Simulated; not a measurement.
# Ca2B2F8, r2SCAN: a self-consistent calculation at fixed positions

Program: an electronic-structure code (development build), plane waves with its own PAW datasets. The cell is a known structure type with other elements put in, at an estimated volume. It was generated, and needn't be a real material.

## Input

Lengths are in Å, energies in eV and positions fractional. Keys for the starting density, mixing and convergence are left out.

```yaml
crystal:
  lattice:
    - [3.463722, 3.172461, 0.0]
    - [3.463722, -3.172461, 0.0]
    - [0.0, 0.0, -6.881646]
  atoms:
    - { symbol: Ca, position: [0.6552, 0.3448, 0.75] }
    - { symbol: Ca, position: [0.3448, 0.6552, 0.25] }
    - { symbol: B, position: [0.1608, 0.8392, 0.75] }
    - { symbol: B, position: [0.8392, 0.1608, 0.25] }
    - { symbol: F, position: [0.292, 0.708, 0.9154] }
    - { symbol: F, position: [0.708, 0.292, 0.4154] }
    - { symbol: F, position: [0.708, 0.292, 0.0846] }
    - { symbol: F, position: [0.292, 0.708, 0.5846] }
    - { symbol: F, position: [0.1956, 0.1332, 0.75] }
    - { symbol: F, position: [0.8044, 0.8668, 0.25] }
    - { symbol: F, position: [0.1332, 0.1956, 0.25] }
    - { symbol: F, position: [0.8668, 0.8044, 0.75] }
kpoints:
  mp_grid: { grid: [4, 4, 3], shift: [0.5, 0.5, 0.5] }
magnetization:
  spin_polarized: false
scf:
  occupations: { method: fermi_dirac }
  lower_state_search: "off"
hamiltonian:
  pseudopotentials: { kind: paw }
  xc: r2scan
basis:
  ecutwfc: 500
```

## Result

- Free energy: -10444.8702 eV per cell, -870.4059 eV per atom (its zero depends on the PAW datasets)
- Energy extrapolated to zero smearing: -10444.7809 eV per cell
- Valence electrons: 82
- k-points at the start of the run: 12
- Spin: not polarised

Electrons near each atom are the smooth valence density's integral over a sphere (radii in Å: Ca 1.40, B 1.15, F 0.96). The spheres may overlap, only waves up to 11 Å⁻¹ are summed, and the values aren't ionic charges.

| Atom | Electrons |
|---|---|
| Ca 1 | 8.46 |
| Ca 2 | 8.46 |
| B 3 | 5.94 |
| B 4 | 5.94 |
| F 5 | 6.88 |
| F 6 | 6.88 |
| F 7 | 6.88 |
| F 8 | 6.88 |
| F 9 | 6.87 |
| F 10 | 6.87 |
| F 11 | 6.87 |
| F 12 | 6.87 |

Long-wave Fourier components of the smooth valence density, as its integral over the cell times exp(-iG·r), in electrons:

| h k l | d, Å | Re | Im |
|---|---|---|---|
| 0 1 0 | 4.679 | -0.20 | 0.00 |
| 1 0 0 | 4.679 | -0.20 | 0.00 |
| 0 1 1 | 3.869 | -5.67 | 0.00 |
| 0 1 -1 | 3.869 | 5.67 | 0.00 |
| 1 0 1 | 3.869 | 5.67 | 0.00 |
| 1 0 -1 | 3.869 | -5.67 | 0.00 |
| 1 1 0 | 3.464 | 27.1 | 0.00 |
| 0 0 2 | 3.441 | -26.8 | 0.00 |
| 1 -1 0 | 3.172 | -4.04 | 0.00 |
| 1 -1 1 | 2.881 | 14.6 | 0.00 |
| 1 -1 -1 | 2.881 | -14.6 | 0.00 |
| 0 1 2 | 2.772 | -8.19 | 0.00 |
| 0 1 -2 | 2.772 | -8.19 | 0.00 |
| 1 0 2 | 2.772 | -8.19 | 0.00 |

This state isn't known to be the ground state.
